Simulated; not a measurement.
# NH3, PBE: a self-consistent calculation at fixed positions

Program: an electronic-structure code (development build), plane waves with its own PAW datasets. The system is an isolated atom, molecule or cluster in a periodic box.

## Input

Lengths are in Å, energies in eV and positions fractional. Keys for the starting density, mixing and convergence are left out.

```yaml
crystal:
  lattice:
    - [8.861664, 0.0, 0.0]
    - [0.0, 9.674651, 0.0]
    - [0.0, 0.0, 9.472347]
  atoms:
    - { symbol: "N", position: [0.462682127, 0.517719153, 0.533271504] }
    - { symbol: H, position: [0.489449508, 0.42060399, 0.545022747] }
    - { symbol: H, position: [0.459191035, 0.541319038, 0.429586939] }
    - { symbol: H, position: [0.540808965, 0.57939601, 0.570413061] }
kpoints:
  mp_grid: { grid: [1, 1, 1], shift: [0.0, 0.0, 0.0] }
magnetization:
  spin_polarized: false
scf:
  occupations: { method: fixed }
  lower_state_search: "off"
hamiltonian:
  pseudopotentials: { kind: paw }
  xc: pbe
basis:
  ecutwfc: 420
```

## Result

- Free energy: -432.5316 eV per cell, -108.1329 eV per atom (its zero depends on the PAW datasets)
- Valence electrons: 8
- k-points at the start of the run: 1
- Spin: not polarised

Electrons near each atom are the smooth valence density's integral over a sphere (radii in Å: N 1.02, H 0.66). The spheres may overlap, only waves up to 11 Å⁻¹ are summed, and the values aren't ionic charges.

| Atom | Electrons |
|---|---|
| N 1 | 5.53 |
| H 2 | 1.04 |
| H 3 | 0.98 |
| H 4 | 1.04 |

Long-wave Fourier components of the smooth valence density, as its integral over the cell times exp(-iG·r), in electrons:

| h k l | d, Å | Re | Im |
|---|---|---|---|
| 0 1 0 | 9.675 | -7.43 | 0.80 |
| 0 0 1 | 9.472 | -7.35 | 1.34 |
| 1 0 0 | 8.862 | -7.34 | -1.32 |
| 0 1 1 | 6.768 | 6.73 | -1.94 |
| 0 1 -1 | 6.768 | 6.94 | 0.51 |
| 1 1 0 | 6.535 | 6.92 | 0.54 |
| 1 -1 0 | 6.535 | 6.73 | 1.98 |
| 1 0 1 | 6.471 | 6.91 | 0.00 |
| 1 0 -1 | 6.471 | 6.59 | 2.44 |
| 1 1 1 | 5.379 | -6.44 | 0.58 |
| 1 1 -1 | 5.379 | -6.32 | -1.62 |
| 1 -1 1 | 5.379 | -6.44 | -0.67 |
| 1 -1 -1 | 5.379 | -5.94 | -2.95 |
| 0 2 0 | 4.837 | 5.97 | -1.39 |

This state isn't known to be the ground state.
